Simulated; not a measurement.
# F6Be3I, a composed functional: a self-consistent calculation at fixed positions

Program: an electronic-structure code (development build), plane waves with its own PAW datasets. The cell is a crystal's, with a point defect. It was generated, and needn't be a real material.

## Input

Lengths are in Å, energies in eV and positions fractional. Keys for the starting density, mixing and convergence are left out.

```yaml
crystal:
  lattice:
    - [2.714649, 4.709492, 0.034312]
    - [-2.778434, 4.746318, 0.006916]
    - [0.029989, 0.026056, 5.92206]
  atoms:
    - { symbol: F, position: [0.421536, 0.83505, 0.245901] }
    - { symbol: F, position: [0.693546, 0.455139, 0.564641] }
    - { symbol: F, position: [0.851943, 0.73694, 0.878497] }
    - { symbol: F, position: [0.293114, 0.125049, 0.797108] }
    - { symbol: F, position: [0.157607, 0.566361, 0.450681] }
    - { symbol: F, position: [0.586095, 0.287287, 0.107005] }
    - { symbol: Be, position: [0.457702, 0.54186, 0.326058] }
    - { symbol: Be, position: [0.992155, 0.48224, 0.680746] }
    - { symbol: Be, position: [0.529419, 0.030904, 0.991484] }
    - { symbol: I, position: [0.986785, 0.320683, 0.09796] }
kpoints:
  mp_grid: { grid: [4, 4, 3], shift: [0.0, 0.5, 0.0] }
magnetization:
  spin_polarized: false
scf:
  occupations: { method: fermi_dirac }
  lower_state_search: "off"
hamiltonian:
  pseudopotentials: { kind: paw }
  xc: { exchange: { pbe: 0.44, b88: 0.56 }, correlation: pbe }
total_charge: -1
basis:
  ecutwfc: 420
```

## Result

- Free energy: -12658.9976 eV per cell, -1265.8998 eV per atom (its zero depends on the PAW datasets)
- Energy extrapolated to zero smearing: -12658.9976 eV per cell
- Valence electrons: 66
- k-points at the start of the run: 24
- Spin: not polarised

Electrons near each atom are the smooth valence density's integral over a sphere (radii in Å: F 0.96, Be 1.31, I 1.40). The spheres may overlap, only waves up to 11 Å⁻¹ are summed, and the values aren't ionic charges.

| Atom | Electrons |
|---|---|
| F 1 | 6.75 |
| F 2 | 6.72 |
| F 3 | 6.77 |
| F 4 | 6.79 |
| F 5 | 6.73 |
| F 6 | 6.78 |
| Be 7 | 3.22 |
| Be 8 | 2.41 |
| Be 9 | 2.81 |
| I 10 | 15.46 |

Long-wave Fourier components of the smooth valence density, as its integral over the cell times exp(-iG·r), in electrons:

| h k l | d, Å | Re | Im |
|---|---|---|---|
| 0 0 1 | 5.922 | 11.9 | -7.76 |
| 0 1 0 | 4.777 | -13.1 | -10.5 |
| 1 1 0 | 4.727 | -9.67 | -13.1 |
| 1 0 0 | 4.722 | 4.98 | 0.95 |
| 0 1 -1 | 3.726 | 10.5 | -15.2 |
| 1 0 1 | 3.716 | 3.81 | 6.36 |
| 1 1 1 | 3.711 | -13.8 | -13.2 |
| 0 1 1 | 3.710 | 4.17 | -7.27 |
| 1 1 -1 | 3.679 | -2.95 | 2.41 |
| 1 0 -1 | 3.668 | 8.10 | 2.86 |
| 0 0 2 | 2.961 | 2.84 | -7.29 |
| 1 2 0 | 2.750 | -12.4 | -5.16 |
| 1 -1 0 | 2.746 | -8.49 | -4.47 |
| 2 1 0 | 2.718 | -9.29 | 5.23 |

This state isn't known to be the ground state.
